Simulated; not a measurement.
# Ba2Ag4Mg4, r2SCAN: a self-consistent calculation at fixed positions

Program: an electronic-structure code (development build), plane waves with its own PAW datasets. The cell is a slab in vacuum. It was generated, and needn't be a real material.

## Input

Lengths are in Å, energies in eV and positions fractional. Keys for the starting density, mixing and convergence are left out.

```yaml
crystal:
  lattice:
    - [4.14095, 0.0, 0.0]
    - [-0.262418, 6.761646, 0.0]
    - [0.0, 0.0, 23.35058573]
  atoms:
    - { symbol: Ba, position: [0.967109, 0.016517, 0.36401657] }
    - { symbol: Ba, position: [0.425573, 0.969088, 0.52605389] }
    - { symbol: Ag, position: [0.469952, 0.618286, 0.43002622] }
    - { symbol: Ag, position: [0.914829, 0.578717, 0.58647262] }
    - { symbol: Ag, position: [0.94, 0.382731, 0.47149666] }
    - { symbol: Ag, position: [0.439286, 0.349154, 0.63598344] }
    - { symbol: Mg, position: [0.466985, 0.249201, 0.42304957] }
    - { symbol: Mg, position: [0.936801, 0.215379, 0.57450519] }
    - { symbol: Mg, position: [0.943001, 0.725301, 0.46685736] }
    - { symbol: Mg, position: [0.430103, 0.724846, 0.62381962] }
kpoints:
  mp_grid: { grid: [4, 3, 1], shift: [0.0, 0.5, 0.0] }
magnetization:
  spin_polarized: false
scf:
  occupations: { method: fermi_dirac }
  lower_state_search: "off"
hamiltonian:
  pseudopotentials: { kind: paw }
  xc: r2scan
efield:
  axis: 3
  dipole_correction: true
basis:
  ecutwfc: 500
```

## Result

- Free energy: -50041.9576 eV per cell, -5004.1958 eV per atom (its zero depends on the PAW datasets)
- Energy extrapolated to zero smearing: -50041.8479 eV per cell
- Valence electrons: 136
- k-points at the start of the run: 7
- Spin: not polarised

Electrons near each atom are the smooth valence density's integral over a sphere (radii in Å: Ba 1.40, Ag 1.40, Mg 1.40). The spheres may overlap, only waves up to 11 Å⁻¹ are summed, and the values aren't ionic charges.

| Atom | Electrons |
|---|---|
| Ba 1 | 7.46 |
| Ba 2 | 7.60 |
| Ag 3 | 18.33 |
| Ag 4 | 18.26 |
| Ag 5 | 18.34 |
| Ag 6 | 18.11 |
| Mg 7 | 9.34 |
| Mg 8 | 9.19 |
| Mg 9 | 9.65 |
| Mg 10 | 9.14 |

Long-wave Fourier components of the smooth valence density, as its integral over the cell times exp(-iG·r), in electrons:

| h k l | d, Å | Re | Im |
|---|---|---|---|
| 0 0 1 | 23.351 | -115 | 11.6 |
| 0 0 2 | 11.675 | 62.9 | -13.3 |
| 0 0 3 | 7.784 | -8.04 | 1.52 |
| 0 1 0 | 6.762 | -36.7 | -5.15 |
| 0 1 1 | 6.495 | 35.7 | -9.07 |
| 0 1 -1 | 6.495 | 28.1 | 14.9 |
| 0 1 2 | 5.851 | -24.1 | 14.8 |
| 0 1 -2 | 5.851 | -14.9 | -11.3 |
| 0 0 4 | 5.838 | -26.3 | 18.3 |
| 0 1 3 | 5.104 | 6.23 | -5.18 |
| 0 1 -3 | 5.104 | 1.86 | -3.49 |
| 0 0 5 | 4.670 | 33.3 | -35.6 |
| 0 1 4 | 4.419 | 9.66 | -15.1 |
| 0 1 -4 | 4.419 | 7.92 | 19.6 |

This state isn't known to be the ground state.
